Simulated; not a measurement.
# Ru3Hf, r2SCAN: a self-consistent calculation at fixed positions

Program: an electronic-structure code (development build), plane waves with its own PAW datasets. The cell is a known structure type with other elements put in, at an estimated volume. It was generated, and needn't be a real material.

## Input

Lengths are in Å, energies in eV and positions fractional. Keys for the starting density, mixing and convergence are left out.

```yaml
crystal:
  lattice:
    - [3.878382, 0.0, 0.0]
    - [0.0, 3.878382, 0.0]
    - [0.0, 0.0, 3.878382]
  atoms:
    - { symbol: Ru, position: [0.0, 0.5, 0.5] }
    - { symbol: Ru, position: [0.5, 0.0, 0.5] }
    - { symbol: Ru, position: [0.5, 0.5, 0.0] }
    - { symbol: Hf, position: [0.0, 0.0, 0.0] }
kpoints:
  mp_grid: { grid: [5, 5, 5], shift: [0.5, 0.5, 0.5] }
magnetization:
  spin_polarized: false
scf:
  occupations: { method: fermi_dirac }
  lower_state_search: "off"
hamiltonian:
  pseudopotentials: { kind: paw }
  xc: r2scan
basis:
  ecutwfc: 500
```

## Result

- Free energy: -33406.0287 eV per cell, -8351.5072 eV per atom (its zero depends on the PAW datasets)
- Energy extrapolated to zero smearing: -33405.9695 eV per cell
- Valence electrons: 74
- k-points at the start of the run: 10
- Spin: not polarised

Electrons near each atom are the smooth valence density's integral over a sphere (radii in Å: Ru 1.40, Hf 1.40). The spheres may overlap, only waves up to 11 Å⁻¹ are summed, and the values aren't ionic charges.

| Atom | Electrons |
|---|---|
| Ru 1 | 15.44 |
| Ru 2 | 15.44 |
| Ru 3 | 15.44 |
| Hf 4 | 24.41 |

Long-wave Fourier components of the smooth valence density, as its integral over the cell times exp(-iG·r), in electrons:

| h k l | d, Å | Re | Im |
|---|---|---|---|
| 0 0 1 | 3.878 | 8.40 | 0.00 |
| 0 1 0 | 3.878 | 8.40 | 0.00 |
| 1 0 0 | 3.878 | 8.40 | 0.00 |
| 0 1 1 | 2.742 | 7.48 | 0.00 |
| 0 1 -1 | 2.742 | 7.48 | 0.00 |
| 1 0 1 | 2.742 | 7.48 | 0.00 |
| 1 0 -1 | 2.742 | 7.48 | 0.00 |
| 1 1 0 | 2.742 | 7.48 | 0.00 |
| 1 -1 0 | 2.742 | 7.48 | 0.00 |
| 1 1 1 | 2.239 | 34.3 | 0.00 |
| 1 1 -1 | 2.239 | 34.3 | 0.00 |
| 1 -1 1 | 2.239 | 34.3 | 0.00 |
| 1 -1 -1 | 2.239 | 34.3 | 0.00 |
| 0 0 2 | 1.939 | 28.0 | 0.00 |

This state isn't known to be the ground state.
